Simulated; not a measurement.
# O8Mg2Na4Si2, a composed functional: a self-consistent calculation at fixed positions

Program: an electronic-structure code (development build), plane waves with its own PAW datasets. The cell is strained, with displaced atoms. It was generated, and needn't be a real material.

## Input

Lengths are in Å, energies in eV and positions fractional. Keys for the starting density, mixing and convergence are left out.

```yaml
crystal:
  lattice:
    - [6.880826, -0.028982, -0.127063]
    - [-0.022657, 5.574012, 0.16309]
    - [-0.092578, 0.156417, 5.333792]
  atoms:
    - { symbol: O, position: [0.722989, 0.60204, 0.434671] }
    - { symbol: O, position: [0.227525, 0.408671, 0.939164] }
    - { symbol: O, position: [0.286328, 0.702658, 0.30003] }
    - { symbol: O, position: [0.779498, 0.294227, 0.79812] }
    - { symbol: Mg, position: [0.004341, 0.192335, 0.001569] }
    - { symbol: Mg, position: [0.500267, 0.814042, 0.489522] }
    - { symbol: O, position: [0.953717, 0.21138, 0.373184] }
    - { symbol: O, position: [0.445874, 0.792068, 0.86933] }
    - { symbol: O, position: [0.555781, 0.153273, 0.42354] }
    - { symbol: O, position: [0.059344, 0.830807, 0.918475] }
    - { symbol: Na, position: [0.499209, 0.164079, 0.996184] }
    - { symbol: Na, position: [0.987924, 0.818272, 0.479691] }
    - { symbol: Na, position: [0.74389, 0.680922, 0.97942] }
    - { symbol: Na, position: [0.249119, 0.333189, 0.460208] }
    - { symbol: Si, position: [0.269279, 0.684567, 0.012304] }
    - { symbol: Si, position: [0.748067, 0.300349, 0.505605] }
kpoints:
  mp_grid: { grid: [3, 3, 4], shift: [0.5, 0.5, 0.5] }
magnetization:
  spin_polarized: false
scf:
  occupations: { method: fermi_dirac }
  lower_state_search: "off"
hamiltonian:
  pseudopotentials: { kind: paw }
  xc: { exchange: { b88: 0.63, rpw86: 0.37 }, correlation: lyp }
basis:
  ecutwfc: 420
```

## Result

- Free energy: -15701.9165 eV per cell, -981.3698 eV per atom (its zero depends on the PAW datasets)
- Energy extrapolated to zero smearing: -15701.9165 eV per cell
- Valence electrons: 112
- k-points at the start of the run: 18
- Spin: not polarised

Electrons near each atom are the smooth valence density's integral over a sphere (radii in Å: O 0.95, Mg 1.40, Na 1.40, Si 1.40). The spheres may overlap, only waves up to 11 Å⁻¹ are summed, and the values aren't ionic charges.

| Atom | Electrons |
|---|---|
| O 1 | 5.81 |
| O 2 | 5.85 |
| O 3 | 5.96 |
| O 4 | 5.92 |
| Mg 5 | 9.64 |
| Mg 6 | 9.89 |
| O 7 | 5.82 |
| O 8 | 5.92 |
| O 9 | 5.88 |
| O 10 | 5.78 |
| Na 11 | 8.49 |
| Na 12 | 8.50 |
| Na 13 | 8.43 |
| Na 14 | 8.49 |
| Si 15 | 7.76 |
| Si 16 | 7.07 |

Long-wave Fourier components of the smooth valence density, as the integral over the cell of the density times exp(-iG·r), in electrons:

| h k l | d, Å | Re | Im |
|---|---|---|---|
| 1 0 0 | 6.878 | -0.98 | -0.02 |
| 0 1 0 | 5.567 | 0.97 | 1.14 |
| 0 0 1 | 5.324 | 0.10 | -2.33 |
| 1 -1 0 | 4.341 | -1.18 | 7.87 |
| 1 1 0 | 4.313 | -1.22 | -5.44 |
| 1 0 -1 | 4.284 | 9.34 | -1.64 |
| 1 0 1 | 4.140 | -0.04 | -2.56 |
| 0 1 1 | 3.965 | -0.25 | -5.25 |
| 0 1 -1 | 3.740 | 0.75 | -5.67 |
| 1 -1 -1 | 3.482 | -2.30 | 1.04 |
| 2 0 0 | 3.439 | 9.44 | 0.61 |
| 1 1 1 | 3.389 | 2.86 | -1.10 |
| 1 1 -1 | 3.314 | -1.20 | -2.25 |
| 1 -1 1 | 3.258 | 2.90 | -3.08 |

This state isn't known to be the ground state.
